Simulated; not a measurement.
# Ti2F2Cd2Sb2, a composed functional: a self-consistent calculation at fixed positions

Program: an electronic-structure code (development build), plane waves with its own PAW datasets. The cell is a known structure type with other elements put in, at an estimated volume. It was generated, and needn't be a real material.

## Input

Lengths are in Å, energies in eV and positions fractional. Keys for the starting density, mixing and convergence are left out.

```yaml
crystal:
  lattice:
    - [4.232373, 0.0, 0.0]
    - [0.0, 4.232373, 0.0]
    - [0.0, 0.0, 9.325086]
  atoms:
    - { symbol: Ti, position: [0.75, 0.75, 0.35079] }
    - { symbol: Ti, position: [0.25, 0.25, 0.64921] }
    - { symbol: F, position: [0.25, 0.75, 0.5] }
    - { symbol: F, position: [0.75, 0.25, 0.5] }
    - { symbol: Cd, position: [0.25, 0.75, 0.0] }
    - { symbol: Cd, position: [0.75, 0.25, 0.0] }
    - { symbol: Sb, position: [0.25, 0.25, 0.16604] }
    - { symbol: Sb, position: [0.75, 0.75, 0.83396] }
kpoints:
  mp_grid: { grid: [4, 4, 2], shift: [0.0, 0.0, 0.5] }
magnetization:
  spin_polarized: false
scf:
  occupations: { method: fermi_dirac, width: 0.0145 }
  lower_state_search: "off"
hamiltonian:
  pseudopotentials: { kind: paw }
  xc:
    exchange: { pbe: { weight: 1.0, kappa: 0.722, mu: 0.1768 } }
    correlation: lda
basis:
  ecutwfc: 420
```

## Result

- Free energy: -36195.0327 eV per cell, -4524.3791 eV per atom (its zero depends on the PAW datasets)
- Energy extrapolated to zero smearing: -36195.0271 eV per cell
- Valence electrons: 108
- k-points at the start of the run: 6
- Spin: not polarised

Electrons near each atom are the smooth valence density's integral over a sphere (radii in Å: Ti 1.40, F 0.96, Cd 1.40, Sb 1.40). The spheres may overlap, only waves up to 11 Å⁻¹ are summed, and the values aren't ionic charges.

| Atom | Electrons |
|---|---|
| Ti 1 | 10.32 |
| Ti 2 | 10.32 |
| F 3 | 6.65 |
| F 4 | 6.65 |
| Cd 5 | 19.15 |
| Cd 6 | 19.15 |
| Sb 7 | 13.44 |
| Sb 8 | 13.44 |

Long-wave Fourier components of the smooth valence density, as its integral over the cell times exp(-iG·r), in electrons:

| h k l | d, Å | Re | Im |
|---|---|---|---|
| 0 0 1 | 9.325 | 25.3 | 0.00 |
| 0 0 2 | 4.662 | 28.7 | 0.00 |
| 0 1 1 | 3.854 | -4.74 | 0.00 |
| 0 1 -1 | 3.854 | 4.74 | 0.00 |
| 1 0 1 | 3.854 | -4.74 | 0.00 |
| 1 0 -1 | 3.854 | 4.74 | 0.00 |
| 0 1 2 | 3.134 | -30.3 | 0.00 |
| 0 1 -2 | 3.134 | 30.3 | 0.00 |
| 1 0 2 | 3.134 | -30.3 | 0.00 |
| 1 0 -2 | 3.134 | 30.3 | 0.00 |
| 0 0 3 | 3.108 | 12.1 | 0.00 |
| 1 1 0 | 2.993 | 5.41 | 0.00 |
| 1 -1 0 | 2.993 | -5.41 | 0.00 |
| 1 1 1 | 2.850 | 15.0 | 0.00 |

This state isn't known to be the ground state.
